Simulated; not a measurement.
# PrO3Ba, PBEsol +U with spin-orbit coupling: a self-consistent calculation at fixed positions

Program: an electronic-structure code (development build), plane waves with its own PAW datasets. The cell is a known structure type with other elements put in, at an estimated volume. It was generated, and needn't be a real material.

## Input

Lengths are in Å, energies in eV and positions fractional. Keys for the starting density, mixing and convergence are left out.

```yaml
crystal:
  lattice:
    - [4.45373521, 0.0, 0.0]
    - [0.0, 4.45373521, 0.0]
    - [0.0, 0.0, 4.45373521]
  atoms:
    - { symbol: Pr, position: [0.0, 0.0, 0.0] }
    - { symbol: O, position: [0.5, 0.0, 0.0] }
    - { symbol: O, position: [0.0, 0.5, 0.0] }
    - { symbol: O, position: [0.0, 0.0, 0.5] }
    - { symbol: Ba, position: [0.5, 0.5, 0.5] }
kpoints:
  mp_grid: { grid: [4, 4, 4], shift: [0.0, 0.0, 0.0] }
magnetization:
  noncollinear: true
  spin_orbit: true
scf:
  occupations: { method: fermi_dirac, width: 0.0749 }
hamiltonian:
  pseudopotentials: { kind: paw_fr }
  xc: pbesol
  hubbard:
    projectors: all-electron-ortho-atomic
    sites: [{ species: Pr, l: f, u: 4.34, j: 0.46 }]
basis:
  ecutwfc: 420
```

## Result

- Free energy: -14402.8192 eV per cell, -2880.5638 eV per atom (its zero depends on the PAW datasets)
- Energy extrapolated to zero smearing: -14402.7937 eV per cell
- Valence electrons: 41
- k-points at the start of the run: 36 (the crystal's symmetry wasn't imposed)
- Spin: spinor wavefunctions, with every site's spin moment under 0.01 μB

Electrons near each atom are the smooth valence density's integral over a sphere (radii in Å: Pr 1.40, O 0.95, Ba 1.40). The spheres may overlap, only waves up to 11 Å⁻¹ are summed, and the values aren't ionic charges.

| Atom | Electrons |
|---|---|
| Pr 1 | 10.70 |
| O 2 | 5.62 |
| O 3 | 5.62 |
| O 4 | 5.63 |
| Ba 5 | 7.28 |

Eigenvalues of the Hubbard occupation matrices (spin and orbital together):

- Pr 1 4f: 0.01 0.01 0.03 0.03 0.03 0.03 0.05 0.05 0.08 0.08 0.11 0.11 0.65 0.65

Long-wave Fourier components of the smooth valence density, as its integral over the cell times exp(-iG·r), in electrons:

| h k l | d, Å | Re | Im |
|---|---|---|---|
| 0 0 1 | 4.454 | 8.05 | 0.00 |
| 0 1 0 | 4.454 | 8.08 | 0.00 |
| 1 0 0 | 4.454 | 8.08 | 0.00 |
| 0 1 1 | 3.149 | 4.95 | 0.00 |
| 0 1 -1 | 3.149 | 4.95 | 0.00 |
| 1 0 1 | 3.149 | 4.95 | 0.00 |
| 1 0 -1 | 3.149 | 4.95 | 0.00 |
| 1 1 0 | 3.149 | 4.96 | 0.00 |
| 1 -1 0 | 3.149 | 4.96 | 0.00 |
| 1 1 1 | 2.571 | -10.2 | 0.00 |
| 1 1 -1 | 2.571 | -10.2 | 0.00 |
| 1 -1 1 | 2.571 | -10.2 | 0.00 |
| 1 -1 -1 | 2.571 | -10.2 | 0.00 |
| 0 0 2 | 2.227 | 15.1 | 0.00 |

A later search on this cell and these settings reached a lower state, so the state above isn't the ground state. An open f shell has many self-consistent states, and a run often ends in a higher one.
